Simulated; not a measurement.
# P4S4, r2SCAN: a self-consistent calculation at fixed positions

Program: an electronic-structure code (development build), plane waves with its own PAW datasets. The cell is a known structure type with other elements put in, then strained and with its atoms displaced. It was generated, and needn't be a real material.

## Input

Lengths are in Å, energies in eV and positions fractional. Keys for the starting density, mixing and convergence are left out.

```yaml
crystal:
  lattice:
    - [1.704898, 3.091642, -0.070209]
    - [-1.672388, 3.072873, -0.011699]
    - [-0.252973, -0.204461, 14.867906]
  atoms:
    - { symbol: P, position: [0.305639, 0.355496, 0.181144] }
    - { symbol: P, position: [0.629638, 0.648252, 0.670251] }
    - { symbol: P, position: [0.369138, 0.357372, 0.329478] }
    - { symbol: P, position: [0.67055, 0.658557, 0.815139] }
    - { symbol: S, position: [0.330487, 0.292786, 0.593217] }
    - { symbol: S, position: [0.658015, 0.705619, 0.101518] }
    - { symbol: S, position: [0.428476, 0.294093, 0.910867] }
    - { symbol: S, position: [0.66952, 0.674826, 0.392653] }
kpoints:
  mp_grid: { grid: [6, 6, 2], shift: [0.5, 0.0, 0.5] }
magnetization:
  spin_polarized: false
scf:
  occupations: { method: cold, width: 0.0805 }
  lower_state_search: "off"
hamiltonian:
  pseudopotentials: { kind: paw }
  xc: r2scan
basis:
  ecutwfc: 500
```

## Result

- Free energy: -6654.4106 eV per cell, -831.8013 eV per atom (its zero depends on the PAW datasets)
- Energy extrapolated to zero smearing: -6654.4118 eV per cell
- Valence electrons: 44
- k-points at the start of the run: 36
- Spin: not polarised

Electrons near each atom are the smooth valence density's integral over a sphere (radii in Å: P 1.39, S 1.32). The spheres may overlap, only waves up to 11 Å⁻¹ are summed, and the values aren't ionic charges.

| Atom | Electrons |
|---|---|
| P 1 | 4.68 |
| P 2 | 4.74 |
| P 3 | 4.94 |
| P 4 | 4.47 |
| S 5 | 5.38 |
| S 6 | 5.34 |
| S 7 | 5.17 |
| S 8 | 5.54 |

Long-wave Fourier components of the smooth valence density, as its integral over the cell times exp(-iG·r), in electrons:

| h k l | d, Å | Re | Im |
|---|---|---|---|
| 0 0 1 | 14.857 | -0.45 | -0.73 |
| 0 0 2 | 7.429 | -3.07 | -0.13 |
| 0 0 3 | 4.952 | 1.06 | 0.41 |
| 0 0 4 | 3.714 | -12.8 | -0.22 |
| 1 1 0 | 3.081 | -7.89 | 0.23 |
| 1 1 -1 | 3.033 | -0.28 | 0.25 |
| 1 1 1 | 3.001 | 1.33 | 1.43 |
| 1 0 0 | 2.973 | -9.57 | 0.87 |
| 0 0 5 | 2.971 | 0.82 | 2.28 |
| 0 1 0 | 2.948 | -7.03 | -0.07 |
| 1 0 -1 | 2.940 | -0.14 | 1.26 |
| 0 1 1 | 2.901 | 1.25 | 0.71 |
| 1 0 1 | 2.892 | -0.71 | 0.43 |
| 0 1 -1 | 2.882 | -0.27 | -0.34 |

This state isn't known to be the ground state.
